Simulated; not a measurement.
# Bi4Cd3S9, r2SCAN: a self-consistent calculation at fixed positions

Program: an electronic-structure code (development build), plane waves with its own PAW datasets. The cell is a known structure type with other elements put in, at an estimated volume, with no exact symmetry. It was generated, and needn't be a real material.

## Input

Lengths are in Å, energies in eV and positions fractional. Keys for the starting density, mixing and convergence are left out.

```yaml
crystal:
  lattice:
    - [-0.06458189, 3.94568675, -0.0340114]
    - [6.54142269, -2.07875593, -0.04452243]
    - [2.70950785, 0.08475396, -14.97934324]
  atoms:
    - { symbol: Bi, position: [0.77547, 0.546836, 0.87786] }
    - { symbol: Bi, position: [0.320873, 0.505177, 0.122655] }
    - { symbol: Bi, position: [0.372343, 0.668814, 0.582768] }
    - { symbol: Bi, position: [0.693042, 0.299507, 0.434665] }
    - { symbol: Cd, position: [0.044648, 0.06176, 0.69295] }
    - { symbol: Cd, position: [0.011108, 0.897606, 0.307355] }
    - { symbol: Cd, position: [0.922325, 0.011709, 0.996421] }
    - { symbol: S, position: [0.63752, 0.299703, 0.031184] }
    - { symbol: S, position: [0.364615, 0.720987, 0.950319] }
    - { symbol: S, position: [0.0917, 0.198664, 0.836798] }
    - { symbol: S, position: [0.886269, 0.75866, 0.174971] }
    - { symbol: S, position: [0.067707, 0.012143, 0.5136] }
    - { symbol: S, position: [0.724617, 0.432827, 0.602539] }
    - { symbol: S, position: [0.246453, 0.566444, 0.386824] }
    - { symbol: S, position: [0.501364, 0.845267, 0.726512] }
    - { symbol: S, position: [0.658836, 0.198326, 0.255259] }
kpoints:
  mp_grid: { grid: [5, 3, 2], shift: [0.5, 0.0, 0.0] }
magnetization:
  spin_polarized: false
scf:
  occupations: { method: cold, width: 0.0173 }
  lower_state_search: "off"
hamiltonian:
  pseudopotentials: { kind: paw }
  xc: r2scan
basis:
  ecutwfc: 500
```

## Result

- Free energy: -82605.8423 eV per cell, -5162.8651 eV per atom (its zero depends on the PAW datasets)
- Energy extrapolated to zero smearing: -82605.8423 eV per cell
- Valence electrons: 174
- k-points at the start of the run: 16
- Spin: not polarised

Electrons near each atom are the smooth valence density's integral over a sphere (radii in Å: Bi 1.40, Cd 1.40, S 1.32). The spheres may overlap, only waves up to 11 Å⁻¹ are summed, and the values aren't ionic charges.

| Atom | Electrons |
|---|---|
| Bi 1 | 12.67 |
| Bi 2 | 12.62 |
| Bi 3 | 12.78 |
| Bi 4 | 12.74 |
| Cd 5 | 18.88 |
| Cd 6 | 18.60 |
| Cd 7 | 18.59 |
| S 8 | 5.36 |
| S 9 | 5.41 |
| S 10 | 5.26 |
| S 11 | 5.35 |
| S 12 | 5.29 |
| S 13 | 5.46 |
| S 14 | 5.40 |
| S 15 | 5.51 |
| S 16 | 5.18 |

Long-wave Fourier components of the smooth valence density, as its integral over the cell times exp(-iG·r), in electrons:

| h k l | d, Å | Re | Im |
|---|---|---|---|
| 0 0 1 | 14.951 | 1.74 | 2.41 |
| 0 0 2 | 7.476 | 7.72 | -1.22 |
| 0 1 0 | 6.391 | 14.2 | 4.96 |
| 0 1 1 | 6.321 | 2.35 | 5.85 |
| 0 1 -1 | 5.515 | -5.31 | -3.09 |
| 0 1 2 | 5.382 | -11.4 | -5.62 |
| 0 0 3 | 4.984 | 26.8 | 5.90 |
| 0 1 -2 | 4.462 | -17.6 | -8.31 |
| 0 1 3 | 4.345 | 22.6 | 2.05 |
| 1 -1 0 | 3.806 | 31.0 | 2.41 |
| 0 0 4 | 3.738 | -1.07 | 3.36 |
| 1 0 0 | 3.732 | 28.7 | 6.67 |
| 1 -1 -1 | 3.724 | 24.4 | 3.15 |
| 1 0 1 | 3.683 | 6.80 | 8.52 |

This state isn't known to be the ground state.
